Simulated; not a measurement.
# NCa6, r2SCAN: a self-consistent calculation at fixed positions

Program: an electronic-structure code (development build), plane waves with its own PAW datasets. The system is an isolated atom, molecule or cluster in a periodic box.

## Input

Lengths are in Å, energies in eV and positions fractional. Keys for the starting density, mixing and convergence are left out.

```yaml
crystal:
  lattice:
    - [15.389818, 0.0, 0.0]
    - [0.0, 15.389818, 0.0]
    - [0.0, 0.0, 15.389818]
  atoms:
    - { symbol: "N", position: [0.5, 0.5, 0.5] }
    - { symbol: Ca, position: [0.5, 0.65906276, 0.5] }
    - { symbol: Ca, position: [0.5, 0.34093724, 0.5] }
    - { symbol: Ca, position: [0.65906276, 0.5, 0.5] }
    - { symbol: Ca, position: [0.5, 0.5, 0.65906276] }
    - { symbol: Ca, position: [0.5, 0.5, 0.34093724] }
    - { symbol: Ca, position: [0.34093724, 0.5, 0.5] }
kpoints:
  mp_grid: { grid: [1, 1, 1], shift: [0.0, 0.0, 0.0] }
magnetization:
  spin_polarized: true
scf:
  occupations: { method: gaussian, width: 0.0113 }
hamiltonian:
  pseudopotentials: { kind: paw }
  xc: r2scan
basis:
  ecutwfc: 500
```

## Result

- Free energy: -11310.1752 eV per cell, -1615.7393 eV per atom (its zero depends on the PAW datasets)
- Energy extrapolated to zero smearing: -11310.1752 eV per cell
- Valence electrons: 65
- k-points at the start of the run: 1 (the crystal's symmetry wasn't imposed)
- Spin: collinear
- Total spin moment of the cell: about 1.0 μB

Electrons near each atom are the smooth valence density's integral over a sphere (radii in Å: N 1.02, Ca 1.40). The spheres may overlap, only waves up to 11 Å⁻¹ are summed, and the values aren't ionic charges. The spin moments are the program's own, from other spheres that don't overlap.

| Atom | Electrons | Spin moment, μB |
|---|---|---|
| N 1 | 4.78 | 0.00 |
| Ca 2 | 8.37 | 0.01 |
| Ca 3 | 8.37 | 0.01 |
| Ca 4 | 8.38 | 0.04 |
| Ca 5 | 8.37 | 0.01 |
| Ca 6 | 8.37 | 0.01 |
| Ca 7 | 8.38 | 0.04 |

Long-wave Fourier components of the smooth valence density, as its integral over the cell times exp(-iG·r), in electrons:

| h k l | d, Å | Re | Im |
|---|---|---|---|
| 0 0 1 | 15.390 | -54.0 | 0.00 |
| 0 1 0 | 15.390 | -54.0 | 0.00 |
| 1 0 0 | 15.390 | -54.1 | 0.00 |
| 0 1 1 | 10.882 | 43.9 | 0.00 |
| 0 1 -1 | 10.882 | 43.9 | 0.00 |
| 1 0 1 | 10.882 | 44.0 | 0.00 |
| 1 0 -1 | 10.882 | 44.0 | 0.00 |
| 1 1 0 | 10.882 | 44.0 | 0.00 |
| 1 -1 0 | 10.882 | 44.0 | 0.00 |
| 1 1 1 | 8.885 | -34.7 | 0.02 |
| 1 1 -1 | 8.885 | -34.7 | -0.02 |
| 1 -1 1 | 8.885 | -34.7 | -0.02 |
| 1 -1 -1 | 8.885 | -34.7 | 0.02 |
| 0 0 2 | 7.695 | 32.4 | 0.00 |

This state isn't known to be the ground state.
